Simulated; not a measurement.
# Si2OK2Pb2B, PBE: a self-consistent calculation at fixed positions

Program: an electronic-structure code (development build), plane waves with its own PAW datasets. The cell is a crystal's, with a point defect. It was generated, and needn't be a real material.

## Input

Lengths are in Å, energies in eV and positions fractional. Keys for the starting density, mixing and convergence are left out.

```yaml
crystal:
  lattice:
    - [2.632307, 4.898306, 0.007112]
    - [-2.856334, 5.027648, -0.127004]
    - [0.180806, -0.093318, 7.705142]
  atoms:
    - { symbol: Si, position: [0.998042, 0.997604, 0.291574] }
    - { symbol: Si, position: [0.969276, 0.018884, 0.725255] }
    - { symbol: O, position: [0.993908, 0.999018, 0.497135] }
    - { symbol: K, position: [0.330199, 0.326967, 0.512824] }
    - { symbol: K, position: [0.677277, 0.655656, 0.488656] }
    - { symbol: Pb, position: [0.320716, 0.338133, 0.99561] }
    - { symbol: Pb, position: [0.654886, 0.663694, 0.013831] }
    - { symbol: B, position: [0.801455, 0.01644, 0.017953] }
kpoints:
  mp_grid: { grid: [4, 4, 3], shift: [0.0, 0.5, 0.5] }
magnetization:
  spin_polarized: false
scf:
  occupations: { method: fermi_dirac }
  lower_state_search: "off"
hamiltonian:
  pseudopotentials: { kind: paw }
  xc: pbe
basis:
  ecutwfc: 420
```

## Result

- Free energy: -28878.4626 eV per cell, -3609.8078 eV per atom (its zero depends on the PAW datasets)
- Energy extrapolated to zero smearing: -28878.3979 eV per cell
- Valence electrons: 63
- k-points at the start of the run: 24
- Spin: not polarised

Electrons near each atom are the smooth valence density's integral over a sphere (radii in Å: Si 1.40, O 0.95, K 1.40, Pb 1.40, B 1.15). The spheres may overlap, only waves up to 11 Å⁻¹ are summed, and the values aren't ionic charges.

| Atom | Electrons |
|---|---|
| Si 1 | 4.18 |
| Si 2 | 3.47 |
| O 3 | 5.88 |
| K 4 | 7.85 |
| K 5 | 7.84 |
| Pb 6 | 12.01 |
| Pb 7 | 11.94 |
| B 8 | 2.41 |

Long-wave Fourier components of the smooth valence density, as its integral over the cell times exp(-iG·r), in electrons:

| h k l | d, Å | Re | Im |
|---|---|---|---|
| 0 0 1 | 7.697 | 4.87 | -0.98 |
| 1 1 0 | 4.958 | -6.22 | 1.53 |
| 0 1 0 | 4.891 | -5.67 | -0.79 |
| 1 0 0 | 4.707 | -5.90 | 2.06 |
| 0 1 -1 | 4.231 | -9.80 | 0.17 |
| 1 1 -1 | 4.212 | -6.15 | 1.12 |
| 1 1 1 | 4.126 | -9.52 | 1.11 |
| 1 0 1 | 4.070 | -7.37 | 0.83 |
| 0 1 1 | 4.032 | -5.60 | 0.19 |
| 1 0 -1 | 3.963 | -10.4 | 0.49 |
| 0 0 2 | 3.849 | 33.4 | -1.10 |
| 0 1 -2 | 3.106 | -9.47 | -0.83 |
| 1 1 -2 | 3.074 | -9.60 | 0.08 |
| 1 0 2 | 3.024 | -8.48 | 1.61 |

This state isn't known to be the ground state.
